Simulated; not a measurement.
# O5AgSbBa2, PBE: a self-consistent calculation at fixed positions

Program: an electronic-structure code (development build), plane waves with its own PAW datasets. The cell is a known structure type with other elements put in, at an estimated volume. It was generated, and needn't be a real material.

## Input

Lengths are in Å, energies in eV and positions fractional. Keys for the starting density, mixing and convergence are left out.

```yaml
crystal:
  lattice:
    - [3.860354, 0.0, 0.0]
    - [0.0, 3.860354, 0.0]
    - [0.0, 0.0, 9.565657]
  atoms:
    - { symbol: O, position: [0.5, 0.5, 0.0] }
    - { symbol: Ag, position: [0.0, 0.0, 0.5] }
    - { symbol: O, position: [0.5, 0.0, 0.5] }
    - { symbol: O, position: [0.0, 0.5, 0.5] }
    - { symbol: Sb, position: [0.0, 0.0, 0.0] }
    - { symbol: O, position: [0.0, 0.0, 0.3] }
    - { symbol: O, position: [0.0, 0.0, 0.7] }
    - { symbol: Ba, position: [0.5, 0.5, 0.308] }
    - { symbol: Ba, position: [0.5, 0.5, 0.692] }
kpoints:
  mp_grid: { grid: [5, 5, 2], shift: [0.0, 0.0, 0.5] }
magnetization:
  spin_polarized: false
scf:
  occupations: { method: fermi_dirac, width: 0.091 }
  lower_state_search: "off"
hamiltonian:
  pseudopotentials: { kind: paw }
  xc: pbe
basis:
  ecutwfc: 420
```

## Result

- Free energy: -28807.9024 eV per cell, -3200.8780 eV per atom (its zero depends on the PAW datasets)
- Energy extrapolated to zero smearing: -28807.8415 eV per cell
- Valence electrons: 84
- k-points at the start of the run: 6
- Spin: not polarised

Electrons near each atom are the smooth valence density's integral over a sphere (radii in Å: O 0.95, Ag 1.40, Sb 1.40, Ba 1.40). The spheres may overlap, only waves up to 11 Å⁻¹ are summed, and the values aren't ionic charges.

| Atom | Electrons |
|---|---|
| O 1 | 5.40 |
| Ag 2 | 19.49 |
| O 3 | 5.78 |
| O 4 | 5.78 |
| Sb 5 | 12.63 |
| O 6 | 5.64 |
| O 7 | 5.64 |
| Ba 8 | 7.49 |
| Ba 9 | 7.49 |

Long-wave Fourier components of the smooth valence density, as its integral over the cell times exp(-iG·r), in electrons:

| h k l | d, Å | Re | Im |
|---|---|---|---|
| 0 0 1 | 9.566 | -19.9 | 0.00 |
| 0 0 2 | 4.783 | 25.3 | 0.00 |
| 0 1 0 | 3.860 | 19.8 | 0.00 |
| 1 0 0 | 3.860 | 19.8 | 0.00 |
| 0 1 1 | 3.580 | -8.59 | 0.00 |
| 0 1 -1 | 3.580 | -8.59 | 0.00 |
| 1 0 1 | 3.580 | -8.59 | 0.00 |
| 1 0 -1 | 3.580 | -8.59 | 0.00 |
| 0 0 3 | 3.189 | 6.11 | 0.00 |
| 0 1 2 | 3.004 | 14.5 | 0.00 |
| 0 1 -2 | 3.004 | 14.5 | 0.00 |
| 1 0 2 | 3.004 | 14.5 | 0.00 |
| 1 0 -2 | 3.004 | 14.5 | 0.00 |
| 1 1 0 | 2.730 | 29.5 | 0.00 |

This state isn't known to be the ground state.
